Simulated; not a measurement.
# Cs2MoCl6, PBE: a self-consistent calculation at fixed positions

Program: an electronic-structure code (development build), plane waves with its own PAW datasets. The cell is a slab in vacuum. It was generated, and needn't be a real material.

## Input

Lengths are in Å, energies in eV and positions fractional. Keys for the starting density, mixing and convergence are left out.

```yaml
crystal:
  lattice:
    - [7.220088, 0.0, 0.0]
    - [3.589009, 6.260823, 0.0]
    - [0.0, 0.0, 18.784567]
  atoms:
    - { symbol: Cs, position: [0.379521, 0.375583, 0.113387] }
    - { symbol: Cs, position: [0.050285, 0.043316, 0.268498] }
    - { symbol: Mo, position: [0.020252, 0.057179, 0.038152] }
    - { symbol: Cl, position: [0.342212, 0.88518, 0.103973] }
    - { symbol: Cl, position: [0.500104, 0.102513, 0.272669] }
    - { symbol: Cl, position: [0.081255, 0.52913, 0.27298] }
    - { symbol: Cl, position: [0.875607, 0.375476, 0.106852] }
    - { symbol: Cl, position: [0.523295, 0.547733, 0.270828] }
    - { symbol: Cl, position: [0.888999, 0.892224, 0.106808] }
kpoints:
  mp_grid: { grid: [3, 3, 1], shift: [0.0, 0.0, 0.0] }
magnetization:
  spin_polarized: false
scf:
  occupations: { method: fermi_dirac }
  lower_state_search: "off"
hamiltonian:
  pseudopotentials: { kind: paw }
  xc: pbe
basis:
  ecutwfc: 420
```

## Result

- Free energy: -22779.6484 eV per cell, -2531.0720 eV per atom (its zero depends on the PAW datasets)
- Energy extrapolated to zero smearing: -22779.3624 eV per cell
- Valence electrons: 74
- k-points at the start of the run: 5
- Spin: not polarised

Electrons near each atom are the smooth valence density's integral over a sphere (radii in Å: Cs 1.40, Mo 1.40, Cl 1.28). The spheres may overlap, only waves up to 11 Å⁻¹ are summed, and the values aren't ionic charges.

| Atom | Electrons |
|---|---|
| Cs 1 | 6.68 |
| Cs 2 | 6.68 |
| Mo 3 | 12.53 |
| Cl 4 | 6.18 |
| Cl 5 | 6.02 |
| Cl 6 | 6.02 |
| Cl 7 | 6.17 |
| Cl 8 | 6.03 |
| Cl 9 | 6.24 |

Long-wave Fourier components of the smooth valence density, as the integral over the cell of the density times exp(-iG·r), in electrons:

| h k l | d, Å | Re | Im |
|---|---|---|---|
| 0 0 1 | 18.785 | 32.0 | -51.0 |
| 0 0 2 | 9.392 | -9.62 | -25.6 |
| 1 0 0 | 6.264 | 11.9 | -7.10 |
| 0 0 3 | 6.261 | 7.48 | -7.00 |
| 0 1 0 | 6.261 | 10.7 | -7.79 |
| 1 1 0 | 6.246 | 14.0 | -3.77 |
| 1 0 1 | 5.942 | 6.74 | -4.49 |
| 1 0 -1 | 5.942 | 17.4 | 0.61 |
| 0 1 1 | 5.940 | 6.85 | -6.24 |
| 0 1 -1 | 5.940 | 15.5 | -2.37 |
| 1 1 1 | 5.927 | 12.2 | -10.7 |
| 1 1 -1 | 5.927 | 11.2 | -0.32 |
| 1 0 2 | 5.211 | 9.78 | -3.96 |
| 1 0 -2 | 5.211 | 11.7 | 8.64 |

This state isn't known to be the ground state.
